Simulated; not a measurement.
# SeCs2Cl6, a composed functional: a self-consistent calculation at fixed positions

Program: an electronic-structure code (development build), plane waves with its own PAW datasets. The cell matches entry 1010187 of the Crystallography Open Database, at 0.995 times its volume per atom.

## Input

Lengths are in Å, energies in eV and positions fractional. Keys for the starting density, mixing and convergence are left out.

```yaml
crystal:
  lattice:
    - [0.0, 5.12129028, 5.12129028]
    - [5.12129028, 0.0, 5.12129028]
    - [5.12129028, 5.12129028, 0.0]
  atoms:
    - { symbol: Se, position: [0.0, 0.0, 0.0] }
    - { symbol: Cs, position: [0.25, 0.25, 0.25] }
    - { symbol: Cs, position: [0.75, 0.75, 0.75] }
    - { symbol: Cl, position: [0.765, 0.235, 0.235] }
    - { symbol: Cl, position: [0.235, 0.765, 0.235] }
    - { symbol: Cl, position: [0.235, 0.765, 0.765] }
    - { symbol: Cl, position: [0.765, 0.235, 0.765] }
    - { symbol: Cl, position: [0.235, 0.235, 0.765] }
    - { symbol: Cl, position: [0.765, 0.765, 0.235] }
kpoints:
  mp_grid: { grid: [3, 3, 3], shift: [0.0, 0.0, 0.0] }
magnetization:
  spin_polarized: false
scf:
  occupations: { method: fermi_dirac }
  lower_state_search: "off"
hamiltonian:
  pseudopotentials: { kind: paw }
  xc: { exchange: r2scan, correlation: pbe }
basis:
  ecutwfc: 500
```

## Result

- Free energy: -23362.3005 eV per cell, -2595.8112 eV per atom (its zero depends on the PAW datasets)
- Energy extrapolated to zero smearing: -23362.3005 eV per cell
- Valence electrons: 76
- k-points at the start of the run: 4
- Spin: not polarised

Electrons near each atom are the smooth valence density's integral over a sphere (radii in Å: Se 1.40, Cs 1.40, Cl 1.28). The spheres may overlap, only waves up to 11 Å⁻¹ are summed, and the values aren't ionic charges.

| Atom | Electrons |
|---|---|
| Se 1 | 14.80 |
| Cs 2 | 6.71 |
| Cs 3 | 6.71 |
| Cl 4 | 6.22 |
| Cl 5 | 6.22 |
| Cl 6 | 6.22 |
| Cl 7 | 6.22 |
| Cl 8 | 6.22 |
| Cl 9 | 6.22 |

Long-wave Fourier components of the smooth valence density, as its integral over the cell times exp(-iG·r), in electrons:

| h k l | d, Å | Re | Im |
|---|---|---|---|
| 0 0 1 | 5.914 | 17.3 | 0.00 |
| 0 1 0 | 5.914 | 17.3 | 0.00 |
| 1 0 0 | 5.914 | 17.3 | 0.00 |
| 1 1 1 | 5.914 | 17.3 | 0.00 |
| 0 1 1 | 5.121 | 12.9 | 0.00 |
| 1 0 1 | 5.121 | 12.9 | 0.00 |
| 1 1 0 | 5.121 | 12.9 | 0.00 |
| 1 2 1 | 3.621 | 11.4 | 0.00 |
| 2 1 1 | 3.621 | 11.4 | 0.00 |
| 0 1 -1 | 3.621 | 11.4 | 0.00 |
| 1 0 -1 | 3.621 | 11.4 | 0.00 |
| 1 1 2 | 3.621 | 11.4 | 0.00 |
| 1 -1 0 | 3.621 | 11.4 | 0.00 |
| 0 1 2 | 3.088 | 10.1 | 0.00 |

This state isn't known to be the ground state.
